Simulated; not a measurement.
# SrCd2Sb2Cr, PBE with spin-orbit coupling: a self-consistent calculation at fixed positions

Program: an electronic-structure code (development build), plane waves with its own PAW datasets. The cell is a crystal's, with a point defect. It was generated, and needn't be a real material.

## Input

Lengths are in Å, energies in eV and positions fractional. Keys for the starting density, mixing and convergence are left out.

```yaml
crystal:
  lattice:
    - [2.297234, 4.141688, -0.145409]
    - [-2.461292, 4.236407, 0.049465]
    - [-0.3237, -0.092013, 8.020671]
  atoms:
    - { symbol: Sr, position: [0.986549, 0.982885, 0.003718] }
    - { symbol: Cd, position: [0.337518, 0.335168, 0.634199] }
    - { symbol: Cd, position: [0.665154, 0.657881, 0.383048] }
    - { symbol: Sb, position: [0.301989, 0.400069, 0.246277] }
    - { symbol: Sb, position: [0.646905, 0.67607, 0.730594] }
    - { symbol: Cr, position: [0.953208, 0.035653, 0.5619], spin: 3, spin_axis: [0.94053, 0.23288, 0.24734] }
kpoints:
  mp_grid: { grid: [5, 4, 3], shift: [0.0, 0.0, 0.0] }
magnetization:
  noncollinear: true
  spin_orbit: true
scf:
  occupations: { method: gaussian, width: 0.1625 }
hamiltonian:
  pseudopotentials: { kind: paw_fr }
  xc: pbe
basis:
  ecutwfc: 420
```

## Result

- Free energy: -36410.7168 eV per cell, -6068.4528 eV per atom (its zero depends on the PAW datasets)
- Energy extrapolated to zero smearing: -36410.7040 eV per cell
- Valence electrons: 94
- k-points at the start of the run: 60
- Spin: spinor wavefunctions
- Total spin moment of the cell: about (0.5, 0.7, 4.4) μB

Electrons near each atom are the smooth valence density's integral over a sphere (radii in Å: Sr 1.40, Cd 1.40, Sb 1.40, Cr 1.40). The spheres may overlap, only waves up to 11 Å⁻¹ are summed, and the values aren't ionic charges. The spin moments are the program's own, under a smooth weight round each atom that overlaps its neighbours', so an atom can show some of a neighbour's spin and they needn't add up to the total.

| Atom | Electrons | Spin moment (x, y, z), μB |
|---|---|---|
| Sr 1 | 8.02 | 0.00, 0.00, 0.02 |
| Cd 2 | 18.91 | 0.00, 0.01, 0.04 |
| Cd 3 | 18.79 | 0.00, 0.00, 0.02 |
| Sb 4 | 13.17 | 0.00, 0.00, 0.03 |
| Sb 5 | 13.21 | 0.00, 0.00, 0.00 |
| Cr 6 | 13.01 | 0.40, 0.53, 3.43 |

Long-wave Fourier components of the smooth valence density, as its integral over the cell times exp(-iG·r), in electrons:

| h k l | d, Å | Re | Im |
|---|---|---|---|
| 0 0 1 | 7.999 | -31.2 | 6.08 |
| 0 1 0 | 4.202 | -13.8 | 1.23 |
| 1 1 0 | 4.186 | -5.50 | 2.51 |
| 1 0 0 | 4.057 | -9.76 | 2.18 |
| 0 0 2 | 3.999 | -7.90 | -11.1 |
| 0 1 1 | 3.815 | 11.8 | 8.36 |
| 1 1 -1 | 3.748 | 6.26 | 1.33 |
| 1 0 -1 | 3.744 | 8.94 | -4.82 |
| 1 1 1 | 3.671 | 5.70 | 4.57 |
| 0 1 -1 | 3.631 | 3.70 | -6.51 |
| 1 0 1 | 3.503 | 6.99 | -4.45 |
| 0 1 2 | 2.987 | -0.38 | -6.89 |
| 1 0 -2 | 2.973 | 38.6 | 11.2 |
| 1 1 -2 | 2.929 | -5.12 | 3.39 |

This state isn't known to be the ground state.
